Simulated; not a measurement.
# S4GeAuCu2, PBE: a self-consistent calculation at fixed positions

Program: an electronic-structure code (development build), plane waves with its own PAW datasets. The cell is a known structure type with other elements put in, at an estimated volume. It was generated, and needn't be a real material.

## Input

Lengths are in Å, energies in eV and positions fractional. Keys for the starting density, mixing and convergence are left out.

```yaml
crystal:
  lattice:
    - [0.0, 5.340945, 0.0]
    - [5.340945, 0.0, 0.0]
    - [2.670473, 2.670473, -5.13056]
  atoms:
    - { symbol: S, position: [0.4, 0.4, 0.7358] }
    - { symbol: S, position: [0.6, 0.1358, 0.2642] }
    - { symbol: S, position: [0.8642, 0.8642, 0.7358] }
    - { symbol: S, position: [0.1358, 0.6, 0.2642] }
    - { symbol: Ge, position: [0.5, 0.5, 0.0] }
    - { symbol: Au, position: [0.0, 0.0, 0.0] }
    - { symbol: Cu, position: [0.75, 0.25, 0.5] }
    - { symbol: Cu, position: [0.25, 0.75, 0.5] }
kpoints:
  mp_grid: { grid: [4, 4, 4], shift: [0.0, 0.0, 0.5] }
magnetization:
  spin_polarized: false
scf:
  occupations: { method: gaussian, width: 0.0276 }
  lower_state_search: "off"
hamiltonian:
  pseudopotentials: { kind: paw }
  xc: pbe
basis:
  ecutwfc: 420
```

## Result

- Free energy: -34304.4974 eV per cell, -4288.0622 eV per atom (its zero depends on the PAW datasets)
- Energy extrapolated to zero smearing: -34304.4954 eV per cell
- Valence electrons: 95
- k-points at the start of the run: 11
- Spin: not polarised

Electrons near each atom are the smooth valence density's integral over a sphere (radii in Å: S 1.32, Ge 1.40, Au 1.40, Cu 1.40). The spheres may overlap, only waves up to 11 Å⁻¹ are summed, and the values aren't ionic charges.

| Atom | Electrons |
|---|---|
| S 1 | 5.55 |
| S 2 | 5.55 |
| S 3 | 5.55 |
| S 4 | 5.55 |
| Ge 5 | 13.50 |
| Au 6 | 18.01 |
| Cu 7 | 18.96 |
| Cu 8 | 18.96 |

Long-wave Fourier components of the smooth valence density, as its integral over the cell times exp(-iG·r), in electrons:

| h k l | d, Å | Re | Im |
|---|---|---|---|
| 0 0 1 | 5.131 | -8.05 | 0.00 |
| 0 1 0 | 4.738 | 2.50 | 0.00 |
| 1 0 0 | 4.738 | 2.50 | 0.00 |
| 0 1 1 | 4.738 | 2.50 | 0.00 |
| 1 0 1 | 4.738 | 2.50 | 0.00 |
| 1 1 1 | 3.777 | -7.08 | 0.00 |
| 1 -1 0 | 3.777 | -7.08 | 0.00 |
| 1 1 0 | 3.042 | 50.8 | 10.5 |
| 1 1 2 | 3.042 | 50.8 | -10.5 |
| 1 -1 1 | 3.042 | 50.8 | 10.5 |
| 1 -1 -1 | 3.042 | 50.8 | -10.5 |
| 0 1 -1 | 2.880 | 2.85 | 0.00 |
| 1 0 -1 | 2.880 | 2.85 | 0.00 |
| 0 1 2 | 2.880 | 2.85 | 0.00 |

This state isn't known to be the ground state.
